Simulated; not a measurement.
# ScRh2AuB, r2SCAN0: a self-consistent calculation at fixed positions

Program: an electronic-structure code (development build), plane waves with its own PAW datasets. The cell is a crystal's, with a point defect. It was generated, and needn't be a real material.

## Input

Lengths are in Å, energies in eV and positions fractional. Keys for the starting density, mixing and convergence are left out.

```yaml
crystal:
  lattice:
    - [4.262467, -0.002767, 0.010001]
    - [-0.002767, 4.322345, 0.043201]
    - [0.010001, 0.043201, 4.155844]
  atoms:
    - { symbol: Sc, position: [0.999679, 0.02193, 0.986149] }
    - { symbol: Rh, position: [0.009633, 0.486572, 0.500991] }
    - { symbol: Rh, position: [0.539589, 0.990448, 0.489826] }
    - { symbol: Au, position: [0.501208, 0.517162, 0.982818] }
    - { symbol: B, position: [0.495221, 0.505341, 0.516695] }
kpoints:
  mp_grid: { grid: [3, 3, 3], shift: [0, 0, 0] }
magnetization:
  spin_polarized: false
scf:
  occupations: { method: fermi_dirac }
hamiltonian:
  pseudopotentials: { kind: paw }
  xc: r2scan0
basis:
  ecutwfc: 500
```

## Result

The hybrid ran on the mesh above. Its free energy and density were then corrected to a 4×4×4 mesh, by adding the change that an r2SCAN run showed between the two meshes.

- Free energy: -28286.8736 eV per cell, -5657.3747 eV per atom (its zero depends on the PAW datasets)
- Valence electrons: 67
- k-points at the start of the run: 14
- Spin: not polarised

Electrons near each atom are the smooth valence density's integral over a sphere (radii in Å: Sc 1.40, Rh 1.40, Au 1.40, B 1.15). The spheres may overlap, only waves up to 11 Å⁻¹ are summed, and the values aren't ionic charges.

| Atom | Electrons |
|---|---|
| Sc 1 | 9.25 |
| Rh 2 | 16.44 |
| Rh 3 | 16.40 |
| Au 4 | 18.23 |
| B 5 | 3.37 |

Long-wave Fourier components of the smooth valence density, as its integral over the cell times exp(-iG·r), in electrons:

| h k l | d, Å | Re | Im |
|---|---|---|---|
| 0 1 0 | 4.322 | -8.86 | 0.23 |
| 1 0 0 | 4.262 | -8.43 | 2.58 |
| 0 0 1 | 4.155 | -6.24 | 1.71 |
| 1 -1 0 | 3.037 | -1.83 | 7.10 |
| 1 1 0 | 3.033 | -2.28 | -0.42 |
| 0 1 1 | 3.026 | -4.31 | -1.04 |
| 1 0 1 | 2.982 | -4.42 | -1.96 |
| 1 0 -1 | 2.968 | -4.74 | -1.66 |
| 0 1 -1 | 2.965 | -4.22 | 2.24 |
| 1 1 1 | 2.470 | 31.3 | -1.13 |
| 1 -1 -1 | 2.465 | 30.6 | -4.42 |
| 1 -1 1 | 2.439 | 30.3 | -0.30 |
| 1 1 -1 | 2.429 | 30.2 | -5.19 |
| 0 2 0 | 2.161 | 27.4 | -0.80 |

This state isn't known to be the ground state.
